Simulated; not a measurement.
# Bi2Se2, a composed functional: a self-consistent calculation at fixed positions

Program: an electronic-structure code (development build), plane waves with its own PAW datasets. The cell is a crystal's, with a point defect. It was generated, and needn't be a real material.

## Input

Lengths are in Å, energies in eV and positions fractional. Keys for the starting density, mixing and convergence are left out.

```yaml
crystal:
  lattice:
    - [4.12029, -0.014121, 0.042337]
    - [-2.072374, 3.67406, -0.030775]
    - [-1.965921, 1.203639, 9.607476]
  atoms:
    - { symbol: Bi, position: [0.41767, 0.595889, 0.194196] }
    - { symbol: Bi, position: [0.604341, 0.447917, 0.793354] }
    - { symbol: Se, position: [0.196068, 0.781279, 0.644364] }
    - { symbol: Se, position: [0.790516, 0.208696, 0.367593] }
kpoints:
  mp_grid: { grid: [5, 5, 2], shift: [0.5, 0.0, 0.5] }
magnetization:
  spin_polarized: false
scf:
  occupations: { method: fermi_dirac, width: 0.02 }
  lower_state_search: "off"
hamiltonian:
  pseudopotentials: { kind: paw }
  xc: { exchange: rpw86, correlation: vwn5 }
basis:
  ecutwfc: 420
```

## Result

- Free energy: -36245.5324 eV per cell, -9061.3831 eV per atom (its zero depends on the PAW datasets)
- Energy extrapolated to zero smearing: -36245.5310 eV per cell
- Valence electrons: 62
- k-points at the start of the run: 25
- Spin: not polarised

Electrons near each atom are the smooth valence density's integral over a sphere (radii in Å: Bi 1.40, Se 1.40). The spheres may overlap, only waves up to 11 Å⁻¹ are summed, and the values aren't ionic charges.

| Atom | Electrons |
|---|---|
| Bi 1 | 12.66 |
| Bi 2 | 12.75 |
| Se 3 | 14.97 |
| Se 4 | 14.86 |

Long-wave Fourier components of the smooth valence density, as its integral over the cell times exp(-iG·r), in electrons:

| h k l | d, Å | Re | Im |
|---|---|---|---|
| 0 0 1 | 9.630 | -11.3 | 1.06 |
| 0 0 2 | 4.815 | -22.7 | -1.06 |
| 0 1 0 | 3.640 | -11.2 | 2.47 |
| 1 -1 -1 | 3.565 | -8.23 | -0.17 |
| 1 0 0 | 3.561 | -8.31 | 1.36 |
| 0 1 1 | 3.550 | -18.6 | -0.14 |
| 1 -1 0 | 3.512 | -11.7 | 0.35 |
| 1 0 -1 | 3.464 | -16.9 | -2.19 |
| 0 1 -1 | 3.276 | 1.91 | 3.09 |
| 1 0 1 | 3.228 | -0.82 | 0.46 |
| 0 0 3 | 3.210 | 6.07 | -3.80 |
| 1 -1 -2 | 3.197 | -0.78 | 1.38 |
| 0 1 2 | 3.089 | 36.4 | -1.83 |
| 1 -1 1 | 3.085 | 36.7 | 1.12 |

This state isn't known to be the ground state.
